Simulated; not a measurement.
# Mg2Ti2O6, r2SCAN: a self-consistent calculation at fixed positions

Program: an electronic-structure code (development build), plane waves with its own PAW datasets. The cell is strained, with displaced atoms. It was generated, and needn't be a real material.

## Input

Lengths are in Å, energies in eV and positions fractional. Keys for the starting density, mixing and convergence are left out.

```yaml
crystal:
  lattice:
    - [2.339108, 4.431865, 0.098562]
    - [-2.439811, 4.490006, 0.04225]
    - [-2.354625, 1.590566, 4.437968]
  atoms:
    - { symbol: Mg, position: [0.364764, 0.310864, 0.042865] }
    - { symbol: Mg, position: [0.652778, 0.732771, 0.933903] }
    - { symbol: Ti, position: [0.108193, 0.723749, 0.423727] }
    - { symbol: Ti, position: [0.832934, 0.345279, 0.547955] }
    - { symbol: O, position: [0.558445, 0.18648, 0.774845] }
    - { symbol: O, position: [0.186272, 0.85059, 0.740716] }
    - { symbol: O, position: [0.989694, 0.47717, 0.799713] }
    - { symbol: O, position: [0.454002, 0.745146, 0.322315] }
    - { symbol: O, position: [0.750871, 0.17217, 0.29089] }
    - { symbol: O, position: [0.036419, 0.519252, 0.282076] }
kpoints:
  mp_grid: { grid: [5, 5, 4], shift: [0.0, 0.0, 0.5] }
magnetization:
  spin_polarized: false
scf:
  occupations: { method: gaussian, width: 0.0401 }
  lower_state_search: "off"
hamiltonian:
  pseudopotentials: { kind: paw }
  xc: r2scan
basis:
  ecutwfc: 500
```

## Result

- Free energy: -12286.1510 eV per cell, -1228.6151 eV per atom (its zero depends on the PAW datasets)
- Energy extrapolated to zero smearing: -12286.1510 eV per cell
- Valence electrons: 80
- k-points at the start of the run: 50
- Spin: not polarised

Electrons near each atom are the smooth valence density's integral over a sphere (radii in Å: Mg 1.40, Ti 1.40, O 0.95). The spheres may overlap, only waves up to 11 Å⁻¹ are summed, and the values aren't ionic charges.

| Atom | Electrons |
|---|---|
| Mg 1 | 10.47 |
| Mg 2 | 10.24 |
| Ti 3 | 12.84 |
| Ti 4 | 12.78 |
| O 5 | 5.90 |
| O 6 | 5.82 |
| O 7 | 5.88 |
| O 8 | 5.98 |
| O 9 | 5.88 |
| O 10 | 5.96 |

Long-wave Fourier components of the smooth valence density, as the integral over the cell of the density times exp(-iG·r), in electrons:

| h k l | d, Å | Re | Im |
|---|---|---|---|
| 0 0 1 | 4.440 | -3.89 | 0.42 |
| 1 1 0 | 4.186 | -0.32 | 3.97 |
| 0 1 1 | 4.045 | 4.32 | -0.44 |
| 1 0 0 | 4.021 | 3.69 | 2.54 |
| 1 1 1 | 3.763 | -12.4 | 1.12 |
| 0 1 0 | 3.594 | -12.3 | 1.63 |
| 1 0 -1 | 3.478 | -12.8 | -1.17 |
| 1 0 1 | 2.649 | -16.8 | -1.77 |
| 1 1 -1 | 2.627 | -20.2 | 6.51 |
| 0 1 2 | 2.615 | -20.7 | -1.65 |
| 1 2 1 | 2.551 | 14.5 | -4.20 |
| 2 1 0 | 2.497 | 12.5 | -1.24 |
| 1 -1 -1 | 2.389 | 13.2 | 1.78 |
| 1 1 2 | 2.321 | -3.30 | -4.53 |

This state isn't known to be the ground state.
